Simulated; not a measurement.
# Pb2Tl4Zr2Se8Sb, a composed functional: a self-consistent calculation at fixed positions

Program: an electronic-structure code (development build), plane waves with its own PAW datasets. The cell is a crystal's, with a point defect. It was generated, and needn't be a real material.

## Input

Lengths are in Å, energies in eV and positions fractional. Keys for the starting density, mixing and convergence are left out.

```yaml
crystal:
  lattice:
    - [-0.125894, 8.473963, 0.037324]
    - [8.178975, -4.355169, -0.006209]
    - [2.32231, -0.063194, -6.660181]
  atoms:
    - { symbol: Pb, position: [0.631522, 0.003238, 0.765442] }
    - { symbol: Pb, position: [0.378002, 0.995272, 0.248998] }
    - { symbol: Tl, position: [0.619181, 0.496583, 0.777956] }
    - { symbol: Tl, position: [0.138919, 0.514314, 0.727734] }
    - { symbol: Tl, position: [0.383362, 0.506925, 0.221195] }
    - { symbol: Tl, position: [0.879556, 0.500794, 0.262923] }
    - { symbol: Zr, position: [0.119901, 0.007071, 0.755151] }
    - { symbol: Zr, position: [0.873749, 0.008683, 0.244737] }
    - { symbol: Se, position: [0.20562, 0.200897, 0.005744] }
    - { symbol: Se, position: [0.010409, 0.791409, 0.492347] }
    - { symbol: Se, position: [0.794729, 0.798193, 0.008822] }
    - { symbol: Se, position: [0.001867, 0.206321, 0.498386] }
    - { symbol: Se, position: [0.453347, 0.209739, 0.542637] }
    - { symbol: Se, position: [0.244478, 0.773978, 0.97963] }
    - { symbol: Se, position: [0.540447, 0.780538, 0.467869] }
    - { symbol: Se, position: [0.768076, 0.21812, 0.036876] }
    - { symbol: Sb, position: [0.794274, 0.832198, 0.638408] }
kpoints:
  mp_grid: { grid: [3, 3, 3], shift: [0.5, 0.0, 0.5] }
magnetization:
  spin_polarized: false
scf:
  occupations: { method: cold, width: 0.0689 }
  lower_state_search: "off"
hamiltonian:
  pseudopotentials: { kind: paw }
  xc: { exchange: r2scan, correlation: pbe }
basis:
  ecutwfc: 500
```

## Result

- Free energy: -128381.5022 eV per cell, -7551.8531 eV per atom (its zero depends on the PAW datasets)
- Energy extrapolated to zero smearing: -128381.4999 eV per cell
- Valence electrons: 247
- k-points at the start of the run: 14
- Spin: not polarised

Electrons near each atom are the smooth valence density's integral over a sphere (radii in Å: Pb 1.40, Tl 1.40, Zr 1.40, Se 1.40, Sb 1.40). The spheres may overlap, only waves up to 11 Å⁻¹ are summed, and the values aren't ionic charges.

| Atom | Electrons |
|---|---|
| Pb 1 | 11.91 |
| Pb 2 | 11.85 |
| Tl 3 | 11.33 |
| Tl 4 | 11.17 |
| Tl 5 | 11.18 |
| Tl 6 | 11.16 |
| Zr 7 | 9.96 |
| Zr 8 | 10.08 |
| Se 9 | 15.12 |
| Se 10 | 15.28 |
| Se 11 | 15.29 |
| Se 12 | 15.16 |
| Se 13 | 15.04 |
| Se 14 | 15.04 |
| Se 15 | 15.31 |
| Se 16 | 15.11 |
| Sb 17 | 13.89 |

Long-wave Fourier components of the smooth valence density, as its integral over the cell times exp(-iG·r), in electrons:

| h k l | d, Å | Re | Im |
|---|---|---|---|
| 0 1 0 | 7.666 | 35.0 | 12.5 |
| 1 -1 0 | 7.494 | 19.8 | 6.41 |
| 1 0 0 | 7.338 | 11.6 | 11.1 |
| 0 0 1 | 6.663 | -4.74 | 7.14 |
| 0 1 1 | 6.118 | -9.88 | -3.05 |
| 1 -1 -1 | 5.455 | -13.2 | -10.6 |
| 1 0 1 | 5.346 | -2.54 | -5.01 |
| 1 -1 1 | 4.610 | -7.72 | 10.2 |
| 1 0 -1 | 4.603 | 4.90 | -5.08 |
| 1 -2 0 | 4.425 | 6.46 | -4.88 |
| 0 1 -1 | 4.370 | 1.70 | -10.2 |
| 1 1 0 | 4.329 | -8.30 | 7.87 |
| 1 -2 -1 | 4.301 | -13.2 | -2.87 |
| 2 -1 0 | 4.236 | -4.42 | 11.7 |

This state isn't known to be the ground state.
